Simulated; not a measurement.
# O6Sr2LaSb, r2SCAN: a self-consistent calculation at fixed positions

Program: an electronic-structure code (development build), plane waves with its own PAW datasets. The cell is a slab in vacuum. It was generated, and needn't be a real material.

## Input

Lengths are in Å, energies in eV and positions fractional. Keys for the starting density, mixing and convergence are left out.

```yaml
crystal:
  lattice:
    - [6.104293, 0.0, 0.0]
    - [3.059925, -5.265471, 0.0]
    - [0.0, 0.0, 20.7897456]
  atoms:
    - { symbol: O, position: [0.550107, 0.539967, 0.59114459] }
    - { symbol: O, position: [0.38938, 0.867861, 0.4664416] }
    - { symbol: O, position: [0.880806, 0.86557, 0.46569747] }
    - { symbol: O, position: [0.049993, 0.522719, 0.58438888] }
    - { symbol: O, position: [0.88015, 0.359477, 0.46753812] }
    - { symbol: O, position: [0.55878, 0.026321, 0.58972282] }
    - { symbol: Sr, position: [0.384618, 0.362375, 0.46582543] }
    - { symbol: Sr, position: [0.063594, 0.027356, 0.58722669] }
    - { symbol: La, position: [0.71352, 0.693585, 0.5271022] }
    - { symbol: Sb, position: [0.034099, 0.045655, 0.40885541] }
kpoints:
  mp_grid: { grid: [4, 4, 1], shift: [0.0, 0.0, 0.0] }
magnetization:
  spin_polarized: false
scf:
  occupations: { method: gaussian, width: 0.0304 }
  lower_state_search: "off"
hamiltonian:
  pseudopotentials: { kind: paw }
  xc: r2scan
efield:
  axis: 3
  dipole_correction: true
  amplitude: 0.048
basis:
  ecutwfc: 500
```

## Result

- Free energy: -23285.6430 eV per cell, -2328.5643 eV per atom (its zero depends on the PAW datasets)
- Energy extrapolated to zero smearing: -23285.6412 eV per cell
- Valence electrons: 82
- k-points at the start of the run: 10
- Spin: not polarised

Electrons near each atom are the smooth valence density's integral over a sphere (radii in Å: O 0.95, Sr 1.40, La 1.40, Sb 1.40). The spheres may overlap, only waves up to 11 Å⁻¹ are summed, and the values aren't ionic charges.

| Atom | Electrons |
|---|---|
| O 1 | 5.49 |
| O 2 | 5.63 |
| O 3 | 5.64 |
| O 4 | 5.50 |
| O 5 | 5.69 |
| O 6 | 5.47 |
| Sr 7 | 7.87 |
| Sr 8 | 7.85 |
| La 9 | 8.88 |
| Sb 10 | 13.09 |

Long-wave Fourier components of the smooth valence density, as its integral over the cell times exp(-iG·r), in electrons:

| h k l | d, Å | Re | Im |
|---|---|---|---|
| 0 0 1 | 20.790 | -73.7 | 2.66 |
| 0 0 2 | 10.395 | 51.8 | -3.63 |
| 0 0 3 | 6.930 | -24.1 | 1.77 |
| 1 1 0 | 5.285 | 4.87 | -10.0 |
| 1 0 0 | 5.278 | 9.88 | 3.51 |
| 0 1 0 | 5.266 | 9.81 | 2.41 |
| 0 0 4 | 5.197 | -0.55 | 2.97 |
| 1 1 1 | 5.122 | -4.47 | 2.40 |
| 1 1 -1 | 5.122 | -1.73 | 15.0 |
| 1 0 1 | 5.115 | -10.4 | -9.91 |
| 1 0 -1 | 5.115 | -5.54 | 2.34 |
| 0 1 1 | 5.104 | -10.9 | -8.74 |
| 0 1 -1 | 5.104 | -4.45 | 3.16 |
| 1 1 2 | 4.711 | 0.67 | 5.19 |

This state isn't known to be the ground state.
